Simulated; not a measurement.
# CaMg2As2, r2SCAN: a self-consistent calculation at fixed positions

Program: an electronic-structure code (development build), plane waves with its own PAW datasets. The cell is strained, with displaced atoms. It was generated, and needn't be a real material.

## Input

Lengths are in Å, energies in eV and positions fractional. Keys for the starting density, mixing and convergence are left out.

```yaml
crystal:
  lattice:
    - [2.221772, 3.835739, 0.028559]
    - [-2.261326, 3.858575, -0.015588]
    - [0.072526, 0.012303, 7.338882]
  atoms:
    - { symbol: Ca, position: [0.005599, 0.000467, 0.997911] }
    - { symbol: Mg, position: [0.32558, 0.32967, 0.636628] }
    - { symbol: Mg, position: [0.666684, 0.666163, 0.37076] }
    - { symbol: As, position: [0.33519, 0.339212, 0.247956] }
    - { symbol: As, position: [0.671489, 0.663649, 0.748472] }
kpoints:
  mp_grid: { grid: [5, 5, 3], shift: [0.5, 0.5, 0.0] }
magnetization:
  spin_polarized: false
scf:
  occupations: { method: fermi_dirac, width: 0.0939 }
  lower_state_search: "off"
hamiltonian:
  pseudopotentials: { kind: paw }
  xc: r2scan
basis:
  ecutwfc: 500
```

## Result

- Free energy: -15409.1704 eV per cell, -3081.8341 eV per atom (its zero depends on the PAW datasets)
- Energy extrapolated to zero smearing: -15409.1704 eV per cell
- Valence electrons: 60
- k-points at the start of the run: 38
- Spin: not polarised

Electrons near each atom are the smooth valence density's integral over a sphere (radii in Å: Ca 1.40, Mg 1.40, As 1.40). The spheres may overlap, only waves up to 11 Å⁻¹ are summed, and the values aren't ionic charges.

| Atom | Electrons |
|---|---|
| Ca 1 | 8.34 |
| Mg 2 | 8.89 |
| Mg 3 | 8.88 |
| As 4 | 14.16 |
| As 5 | 14.19 |

Long-wave Fourier components of the smooth valence density, as the integral over the cell of the density times exp(-iG·r), in electrons:

| h k l | d, Å | Re | Im |
|---|---|---|---|
| 0 0 1 | 7.338 | -3.55 | 0.38 |
| 0 1 0 | 3.890 | -13.4 | 0.00 |
| 1 0 0 | 3.856 | -12.4 | -0.16 |
| 1 1 0 | 3.847 | -12.9 | -0.22 |
| 0 0 2 | 3.669 | -18.0 | -0.28 |
| 0 1 -1 | 3.459 | 20.4 | -0.65 |
| 1 0 1 | 3.440 | 1.41 | 0.06 |
| 0 1 1 | 3.416 | 1.90 | -0.13 |
| 1 1 1 | 3.412 | 21.3 | -0.58 |
| 1 1 -1 | 3.402 | 1.51 | 1.37 |
| 1 0 -1 | 3.387 | 20.3 | -1.14 |
| 0 1 -2 | 2.690 | 27.2 | 0.27 |
| 1 0 2 | 2.683 | 3.07 | 0.21 |
| 1 1 2 | 2.660 | 26.0 | -0.22 |

This state isn't known to be the ground state.
